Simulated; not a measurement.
# TiCs2Cl6, r2SCAN: a self-consistent calculation at fixed positions

Program: an electronic-structure code (development build), plane waves with its own PAW datasets. The cell is strained, with displaced atoms. It was generated, and needn't be a real material.

## Input

Lengths are in Å, energies in eV and positions fractional. Keys for the starting density, mixing and convergence are left out.

```yaml
crystal:
  lattice:
    - [-0.030411, 5.028207, 5.053584]
    - [4.804078, 0.012194, 5.010979]
    - [4.848344, 5.029868, -0.032072]
  atoms:
    - { symbol: Ti, position: [0.987754, 0.008232, 0.991199] }
    - { symbol: Cs, position: [0.236264, 0.25297, 0.2616] }
    - { symbol: Cs, position: [0.724322, 0.743349, 0.747645] }
    - { symbol: Cl, position: [0.76167, 0.214874, 0.211674] }
    - { symbol: Cl, position: [0.214812, 0.762198, 0.22336] }
    - { symbol: Cl, position: [0.213757, 0.75624, 0.804561] }
    - { symbol: Cl, position: [0.789301, 0.233495, 0.756644] }
    - { symbol: Cl, position: [0.256488, 0.230803, 0.733951] }
    - { symbol: Cl, position: [0.751023, 0.782969, 0.215683] }
kpoints:
  mp_grid: { grid: [3, 3, 3], shift: [0.5, 0.0, 0.5] }
magnetization:
  spin_polarized: false
scf:
  occupations: { method: gaussian, width: 0.0311 }
  lower_state_search: "off"
hamiltonian:
  pseudopotentials: { kind: paw }
  xc: r2scan
basis:
  ecutwfc: 500
```

## Result

- Free energy: -20395.2629 eV per cell, -2266.1403 eV per atom (its zero depends on the PAW datasets)
- Energy extrapolated to zero smearing: -20395.2629 eV per cell
- Valence electrons: 72
- k-points at the start of the run: 14
- Spin: not polarised

Electrons near each atom are the smooth valence density's integral over a sphere (radii in Å: Ti 1.40, Cs 1.40, Cl 1.28). The spheres may overlap, only waves up to 11 Å⁻¹ are summed, and the values aren't ionic charges.

| Atom | Electrons |
|---|---|
| Ti 1 | 11.69 |
| Cs 2 | 6.70 |
| Cs 3 | 6.70 |
| Cl 4 | 6.39 |
| Cl 5 | 6.30 |
| Cl 6 | 6.36 |
| Cl 7 | 6.34 |
| Cl 8 | 6.25 |
| Cl 9 | 6.29 |

Long-wave Fourier components of the smooth valence density, as the integral over the cell of the density times exp(-iG·r), in electrons:

| h k l | d, Å | Re | Im |
|---|---|---|---|
| 0 0 1 | 5.768 | 14.7 | 0.59 |
| 1 0 0 | 5.764 | 13.8 | 0.71 |
| 1 1 1 | 5.717 | 18.4 | 1.57 |
| 0 1 0 | 5.698 | 14.1 | -0.39 |
| 1 1 0 | 5.048 | 8.85 | 1.27 |
| 1 0 1 | 5.023 | 9.38 | 1.42 |
| 0 1 1 | 4.841 | 9.93 | 1.91 |
| 2 1 1 | 3.564 | 7.78 | 3.78 |
| 0 1 -1 | 3.557 | 7.62 | 2.78 |
| 1 0 -1 | 3.521 | 8.16 | 1.34 |
| 1 1 2 | 3.491 | 8.79 | 2.31 |
| 1 -1 0 | 3.481 | 7.79 | 2.37 |
| 1 2 1 | 3.468 | 8.08 | -0.20 |
| 2 1 0 | 3.045 | 10.8 | 1.28 |

This state isn't known to be the ground state.
